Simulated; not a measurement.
# VF3K, HSE06: a self-consistent calculation at fixed positions

Program: an electronic-structure code (development build), plane waves with its own PAW datasets. The cell matches entry 4344527 of the Crystallography Open Database, at 0.999 times its volume per atom.

## Input

Lengths are in Å, energies in eV and positions fractional. Keys for the starting density, mixing and convergence are left out.

```yaml
crystal:
  lattice:
    - [4.12908488, 0.0, 0.0]
    - [0.0, 4.12908488, 0.0]
    - [0.0, 0.0, 4.12908488]
  atoms:
    - { symbol: V, position: [0.5, 0.5, 0.5], spin: 2.0 }
    - { symbol: F, position: [0.5, 0.5, 0.0] }
    - { symbol: F, position: [0.0, 0.5, 0.5] }
    - { symbol: F, position: [0.5, 0.0, 0.5] }
    - { symbol: K, position: [0.0, 0.0, 0.0] }
kpoints:
  mp_grid: { grid: [3, 3, 3], shift: [0, 0, 0] }
magnetization:
  spin_polarized: true
scf:
  occupations: { method: cold, width: 0.0206 }
hamiltonian:
  pseudopotentials: { kind: paw }
  xc: hse06
basis:
  ecutwfc: 420
```

## Result

The hybrid ran on the mesh above. Its free energy and density were then corrected to a 4×4×4 mesh, by adding the change that a PBE run showed between the two meshes.

- Free energy: -6880.9813 eV per cell, -1376.1963 eV per atom (its zero depends on the PAW datasets)
- Valence electrons: 43
- k-points at the start of the run: 4
- Spin: collinear
- Total spin moment of the cell: about 3.0 μB

Electrons near each atom are the smooth valence density's integral over a sphere (radii in Å: V 1.40, F 0.96, K 1.40). The spheres may overlap, only waves up to 11 Å⁻¹ are summed, and the values aren't ionic charges. The spin moments are the program's own, from other spheres that don't overlap.

| Atom | Electrons | Spin moment, μB |
|---|---|---|
| V 1 | 12.34 | 2.27 |
| F 2 | 6.78 | 0.03 |
| F 3 | 6.78 | 0.03 |
| F 4 | 6.78 | 0.03 |
| K 5 | 7.82 | 0.00 |

Long-wave Fourier components of the smooth valence density, as its integral over the cell times exp(-iG·r), in electrons:

| h k l | d, Å | Re | Im |
|---|---|---|---|
| 0 0 1 | 4.129 | -9.87 | 0.00 |
| 0 1 0 | 4.129 | -9.87 | 0.00 |
| 1 0 0 | 4.129 | -9.87 | 0.00 |
| 0 1 1 | 2.920 | 7.69 | 0.00 |
| 0 1 -1 | 2.920 | 7.69 | 0.00 |
| 1 0 1 | 2.920 | 7.69 | 0.00 |
| 1 0 -1 | 2.920 | 7.69 | 0.00 |
| 1 1 0 | 2.920 | 7.69 | 0.00 |
| 1 -1 0 | 2.920 | 7.69 | 0.00 |
| 1 1 1 | 2.384 | 11.1 | 0.00 |
| 1 1 -1 | 2.384 | 11.1 | 0.00 |
| 1 -1 1 | 2.384 | 11.1 | 0.00 |
| 1 -1 -1 | 2.384 | 11.1 | 0.00 |
| 0 0 2 | 2.064 | 21.6 | 0.00 |

This state isn't known to be the ground state. A hybrid can settle in a wrong state on a partly filled d or f shell, so these values are doubtful.
